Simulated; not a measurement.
# Co2Cl4, RPBE: a self-consistent calculation at fixed positions

Program: an electronic-structure code (development build), plane waves with its own PAW datasets. The cell matches entry 9009126 of the Crystallography Open Database, at 0.962 times its volume per atom.

## Input

Lengths are in Å, energies in eV and positions fractional. Keys for the starting density, mixing and convergence are left out.

```yaml
crystal:
  lattice:
    - [3.49900139, 2.02014016, 11.47245943]
    - [-1.7495007, 1.01007008, 5.73622971]
    - [0.0, -2.02015003, 5.73622971]
  symmetry: { detect: false, time_reversal: true }
  atoms:
    - { symbol: Co, position: [0.0, 0.0, 0.0], spin: 3.0 }
    - { symbol: Co, position: [0.5, 0.0, 0.0], spin: -3.0 }
    - { symbol: Cl, position: [0.125, 0.25, 0.25] }
    - { symbol: Cl, position: [0.625, 0.25, 0.25] }
    - { symbol: Cl, position: [0.375, 0.75, 0.75] }
    - { symbol: Cl, position: [0.875, 0.75, 0.75] }
kpoints:
  mp_grid: { grid: [3, 6, 6], shift: [0.0, 0.0, 0.0] }
magnetization:
  spin_polarized: true
scf:
  occupations: { method: fermi_dirac }
  lower_state_search: standard
hamiltonian:
  pseudopotentials: { kind: paw }
  xc: rpbe
basis:
  ecutwfc: 420
```

## Result

- Free energy: -14598.3803 eV per cell, -2433.0634 eV per atom (its zero depends on the PAW datasets)
- Energy extrapolated to zero smearing: -14598.3431 eV per cell
- Valence electrons: 62
- k-points at the start of the run: 56
- Spin: collinear
- Total spin moment of the cell: about -6.0 μB

Electrons near each atom are the smooth valence density's integral over a sphere (radii in Å: Co 1.39, Cl 1.28). The spheres may overlap, only waves up to 11 Å⁻¹ are summed, and the values aren't ionic charges. The spin moments are the program's own, from other spheres that don't overlap.

| Atom | Electrons | Spin moment, μB |
|---|---|---|
| Co 1 | 16.12 | -2.54 |
| Co 2 | 16.12 | -2.54 |
| Cl 3 | 6.25 | -0.17 |
| Cl 4 | 6.25 | -0.17 |
| Cl 5 | 6.25 | -0.17 |
| Cl 6 | 6.25 | -0.17 |

Long-wave Fourier components of the smooth valence density, as its integral over the cell times exp(-iG·r), in electrons:

| h k l | d, Å | Re | Im |
|---|---|---|---|
| 2 1 1 | 5.736 | 30.6 | 0.00 |
| 0 1 0 | 2.984 | 24.7 | 0.00 |
| 2 0 0 | 2.984 | 24.7 | 0.00 |
| 0 0 1 | 2.984 | 24.7 | 0.00 |
| 4 2 2 | 2.868 | 11.3 | 0.00 |
| 2 0 1 | 2.858 | 11.2 | 0.00 |
| 0 1 1 | 2.858 | 11.2 | 0.00 |
| 2 1 0 | 2.858 | 11.2 | 0.00 |
| 4 1 1 | 2.477 | 32.4 | 0.00 |
| 2 2 1 | 2.477 | 32.4 | 0.00 |
| 2 1 2 | 2.477 | 32.4 | 0.00 |
| 4 1 2 | 2.274 | 21.1 | 0.00 |
| 2 2 2 | 2.274 | 21.1 | 0.00 |
| 4 2 1 | 2.274 | 21.1 | 0.00 |

This state isn't known to be the ground state.
